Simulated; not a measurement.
# AuH3Ca, PBE: a self-consistent calculation at fixed positions

Program: an electronic-structure code (development build), plane waves with its own PAW datasets. The cell is a known structure type with other elements put in, then strained and with its atoms displaced. It was generated, and needn't be a real material.

## Input

Lengths are in Å, energies in eV and positions fractional. Keys for the starting density, mixing and convergence are left out.

```yaml
crystal:
  lattice:
    - [3.650317, 0.007635, -0.005083]
    - [0.007635, 3.650278, -0.000873]
    - [-0.005083, -0.000873, 3.653084]
  atoms:
    - { symbol: Au, position: [0.000694, 0.004019, 0.00449] }
    - { symbol: H, position: [0.449345, 0.956698, 0.966811] }
    - { symbol: H, position: [0.051026, 0.440397, 0.967785] }
    - { symbol: H, position: [0.951086, 0.980349, 0.555737] }
    - { symbol: Ca, position: [0.438585, 0.473389, 0.523009] }
kpoints:
  mp_grid: { grid: [5, 5, 5], shift: [0.0, 0.5, 0.0] }
magnetization:
  spin_polarized: false
scf:
  occupations: { method: fermi_dirac }
  lower_state_search: "off"
hamiltonian:
  pseudopotentials: { kind: paw }
  xc: pbe
basis:
  ecutwfc: 420
```

## Result

- Free energy: -15013.8822 eV per cell, -3002.7764 eV per atom (its zero depends on the PAW datasets)
- Energy extrapolated to zero smearing: -15013.8706 eV per cell
- Valence electrons: 32
- k-points at the start of the run: 63
- Spin: not polarised

Electrons near each atom are the smooth valence density's integral over a sphere (radii in Å: Au 1.40, H 0.66, Ca 1.40). The spheres may overlap, only waves up to 11 Å⁻¹ are summed, and the values aren't ionic charges.

| Atom | Electrons |
|---|---|
| Au 1 | 18.44 |
| H 2 | 0.72 |
| H 3 | 0.75 |
| H 4 | 0.72 |
| Ca 5 | 8.61 |

Long-wave Fourier components of the smooth valence density, as its integral over the cell times exp(-iG·r), in electrons:

| h k l | d, Å | Re | Im |
|---|---|---|---|
| 0 0 1 | 3.653 | 7.89 | 1.13 |
| 1 0 0 | 3.650 | 8.25 | -2.80 |
| 0 1 0 | 3.650 | 7.90 | -1.41 |
| 1 1 0 | 2.587 | 13.7 | 2.14 |
| 1 0 -1 | 2.586 | 13.7 | 1.98 |
| 0 1 -1 | 2.583 | 14.2 | 1.18 |
| 0 1 1 | 2.582 | 14.3 | -0.35 |
| 1 0 1 | 2.579 | 14.3 | 0.49 |
| 1 -1 0 | 2.576 | 14.3 | 1.75 |
| 1 1 -1 | 2.113 | 3.41 | -3.00 |
| 1 1 1 | 2.109 | 2.77 | -2.50 |
| 1 -1 -1 | 2.107 | 2.80 | -0.81 |
| 1 -1 1 | 2.103 | 2.37 | -0.14 |
| 0 0 2 | 1.827 | 9.77 | -1.12 |

This state isn't known to be the ground state.
